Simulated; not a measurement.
# Ag8S4, r2SCAN: a self-consistent calculation at fixed positions

Program: an electronic-structure code (development build), plane waves with its own PAW datasets. The cell matches entry 1509710 of the Crystallography Open Database, at 1.026 times its volume per atom.

## Input

Lengths are in Å, energies in eV and positions fractional. Keys for the starting density, mixing and convergence are left out.

```yaml
crystal:
  lattice:
    - [4.26703903, 0.0, 0.0]
    - [0.0, 6.98902872, 0.0]
    - [-6.10830016, 0.0, 7.41523845]
  atoms:
    - { symbol: Ag, position: [0.0712, 0.0169, 0.3075] }
    - { symbol: Ag, position: [0.9288, 0.5169, 0.1925] }
    - { symbol: Ag, position: [0.9288, 0.9831, 0.6925] }
    - { symbol: Ag, position: [0.0712, 0.4831, 0.8075] }
    - { symbol: Ag, position: [0.7259, 0.3213, 0.4362] }
    - { symbol: Ag, position: [0.2741, 0.8213, 0.0638] }
    - { symbol: Ag, position: [0.2741, 0.6787, 0.5638] }
    - { symbol: Ag, position: [0.7259, 0.1787, 0.9362] }
    - { symbol: S, position: [0.5, 0.2383, 0.1306] }
    - { symbol: S, position: [0.5, 0.7383, 0.3694] }
    - { symbol: S, position: [0.5, 0.7617, 0.8694] }
    - { symbol: S, position: [0.5, 0.2617, 0.6306] }
kpoints:
  mp_grid: { grid: [6, 3, 3], shift: [0.0, 0.0, 0.5] }
magnetization:
  spin_polarized: false
scf:
  occupations: { method: fermi_dirac, width: 0.0362 }
hamiltonian:
  pseudopotentials: { kind: paw }
  xc: r2scan
basis:
  ecutwfc: 500
```

## Result

- Free energy: -64455.9899 eV per cell, -5371.3325 eV per atom (its zero depends on the PAW datasets)
- Energy extrapolated to zero smearing: -64455.9899 eV per cell
- Valence electrons: 176
- k-points at the start of the run: 20
- Spin: not polarised

Electrons near each atom are the smooth valence density's integral over a sphere (radii in Å: Ag 1.40, S 1.32). The spheres may overlap, only waves up to 11 Å⁻¹ are summed, and the values aren't ionic charges.

| Atom | Electrons |
|---|---|
| Ag 1 | 18.08 |
| Ag 2 | 18.08 |
| Ag 3 | 18.08 |
| Ag 4 | 18.08 |
| Ag 5 | 18.05 |
| Ag 6 | 18.05 |
| Ag 7 | 18.05 |
| Ag 8 | 18.05 |
| S 9 | 5.43 |
| S 10 | 5.43 |
| S 11 | 5.43 |
| S 12 | 5.43 |

Long-wave Fourier components of the smooth valence density, as its integral over the cell times exp(-iG·r), in electrons:

| h k l | d, Å | Re | Im |
|---|---|---|---|
| 0 1 1 | 5.086 | 4.01 | 0.00 |
| 0 1 -1 | 5.086 | 4.01 | 0.00 |
| 1 0 -2 | 4.056 | -20.3 | 0.00 |
| 0 0 2 | 3.708 | -4.19 | 0.00 |
| 1 1 -1 | 3.563 | 10.1 | 0.00 |
| 1 -1 -1 | 3.563 | 10.1 | 0.00 |
| 1 1 -2 | 3.508 | 25.3 | 0.00 |
| 1 -1 -2 | 3.508 | -25.3 | 0.00 |
| 0 2 0 | 3.494 | 6.63 | 0.00 |
| 1 0 0 | 3.293 | 28.2 | 0.00 |
| 0 1 2 | 3.275 | 26.6 | 0.00 |
| 0 1 -2 | 3.275 | -26.6 | 0.00 |
| 0 2 1 | 3.161 | 4.46 | 0.00 |
| 0 2 -1 | 3.161 | -4.46 | 0.00 |

This state isn't known to be the ground state.
